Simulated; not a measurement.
# EuSb2Te2, PBE +U: a self-consistent calculation at fixed positions

Program: an electronic-structure code (development build), plane waves with its own PAW datasets. The cell is a known structure type with other elements put in, at an estimated volume. It was generated, and needn't be a real material.

## Input

Lengths are in Å, energies in eV and positions fractional. Keys for the starting density, mixing and convergence are left out.

```yaml
crystal:
  lattice:
    - [2.469827, 4.277864, 0.0]
    - [-2.469827, 4.277864, 0.0]
    - [0.0, 0.0, 8.580509]
  symmetry: { detect: false, time_reversal: true }
  atoms:
    - { symbol: Eu, position: [0.0, 0.0, 0.0] }
    - { symbol: Sb, position: [0.33333, 0.33334, 0.2684] }
    - { symbol: Sb, position: [0.66667, 0.66666, 0.7316] }
    - { symbol: Te, position: [0.33333, 0.33334, 0.6383] }
    - { symbol: Te, position: [0.66667, 0.66666, 0.3617] }
kpoints:
  mp_grid: { grid: [4, 4, 2], shift: [0.0, 0.0, 0.5] }
magnetization:
  spin_polarized: false
scf:
  occupations: { method: fermi_dirac }
hamiltonian:
  pseudopotentials: { kind: paw }
  xc: pbe
  hubbard:
    projectors: all-electron-ortho-atomic
    sites: [{ species: Eu, l: f, u: 7.14, j: 0.73 }]
basis:
  ecutwfc: 420
```

## Result

- Free energy: -35687.3646 eV per cell, -7137.4729 eV per atom (its zero depends on the PAW datasets)
- Energy extrapolated to zero smearing: -35687.2633 eV per cell
- Valence electrons: 79
- k-points at the start of the run: 16
- Spin: not polarised

Electrons near each atom are the smooth valence density's integral over a sphere (radii in Å: Eu 1.40, Sb 1.40, Te 1.40). The spheres may overlap, only waves up to 11 Å⁻¹ are summed, and the values aren't ionic charges.

| Atom | Electrons |
|---|---|
| Eu 1 | 14.54 |
| Sb 2 | 13.04 |
| Sb 3 | 13.04 |
| Te 4 | 14.05 |
| Te 5 | 14.05 |

Eigenvalues of the Hubbard occupation matrices (for one spin):

- Eu 1 4f: 0.00 0.00 0.00 0.27 1.00 1.00 1.00

Long-wave Fourier components of the smooth valence density, as its integral over the cell times exp(-iG·r), in electrons:

| h k l | d, Å | Re | Im |
|---|---|---|---|
| 0 0 1 | 8.581 | -6.86 | 0.00 |
| 0 0 2 | 4.290 | -13.6 | 0.00 |
| 0 1 0 | 4.278 | -11.0 | 0.00 |
| 1 0 0 | 4.278 | -11.0 | 0.00 |
| 1 1 0 | 4.278 | -11.0 | 0.00 |
| 0 1 1 | 3.828 | 16.6 | 0.00 |
| 0 1 -1 | 3.828 | 23.1 | 0.00 |
| 1 0 1 | 3.828 | 16.6 | 0.00 |
| 1 0 -1 | 3.828 | 23.1 | 0.00 |
| 1 1 1 | 3.828 | 23.1 | 0.00 |
| 1 1 -1 | 3.828 | 16.6 | 0.00 |
| 0 1 2 | 3.029 | 7.32 | 0.00 |
| 0 1 -2 | 3.029 | 32.5 | 0.00 |
| 1 0 2 | 3.029 | 7.34 | 0.00 |

This state isn't known to be the ground state.
